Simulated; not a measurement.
# PuSb, PBE: a self-consistent calculation at fixed positions

Program: an electronic-structure code (development build), plane waves with its own PAW datasets. The cell is a known structure type with other elements put in, at an estimated volume. It was generated, and needn't be a real material.

## Input

Lengths are in Å, energies in eV and positions fractional. Keys for the starting density, mixing and convergence are left out.

```yaml
crystal:
  lattice:
    - [0.0, 3.131575, 3.131575]
    - [3.131575, 0.0, 3.131575]
    - [3.131575, 3.131575, 0.0]
  atoms:
    - { symbol: Pu, position: [0.0, 0.0, 0.0] }
    - { symbol: Sb, position: [0.5, 0.5, 0.5] }
kpoints:
  mp_grid: { grid: [5, 5, 5], shift: [0.0, 0.0, 0.0] }
magnetization:
  spin_polarized: false
scf:
  occupations: { method: fermi_dirac }
  lower_state_search: "off"
hamiltonian:
  pseudopotentials: { kind: paw }
  xc: pbe
basis:
  ecutwfc: 420
```

## Result

- Free energy: -21555.1711 eV per cell, -10777.5855 eV per atom (its zero depends on the PAW datasets)
- Energy extrapolated to zero smearing: -21554.8417 eV per cell
- Valence electrons: 31
- k-points at the start of the run: 10
- Spin: not polarised

Electrons near each atom are the smooth valence density's integral over a sphere (radii in Å: Pu 1.40, Sb 1.40). The spheres may overlap, only waves up to 11 Å⁻¹ are summed, and the values aren't ionic charges.

| Atom | Electrons |
|---|---|
| Pu 1 | 13.16 |
| Sb 2 | 13.28 |

Long-wave Fourier components of the smooth valence density, as the integral over the cell of the density times exp(-iG·r), in electrons:

| h k l | d, Å | Re | Im |
|---|---|---|---|
| 0 1 0 | 3.616 | -1.15 | 0.00 |
| 1 0 0 | 3.616 | -1.15 | 0.00 |
| 0 0 1 | 3.616 | -1.15 | 0.00 |
| 1 1 1 | 3.616 | -1.15 | 0.00 |
| 0 1 1 | 3.132 | 16.9 | 0.00 |
| 1 0 1 | 3.132 | 16.9 | 0.00 |
| 1 1 0 | 3.132 | 16.9 | 0.00 |
| 1 -1 0 | 2.214 | 11.0 | 0.00 |
| 0 1 -1 | 2.214 | 11.0 | 0.00 |
| 1 0 -1 | 2.214 | 11.0 | 0.00 |
| 1 1 2 | 2.214 | 11.0 | 0.00 |
| 1 2 1 | 2.214 | 11.0 | 0.00 |
| 2 1 1 | 2.214 | 11.0 | 0.00 |
| 1 -1 1 | 1.888 | -2.37 | 0.00 |

This state isn't known to be the ground state.
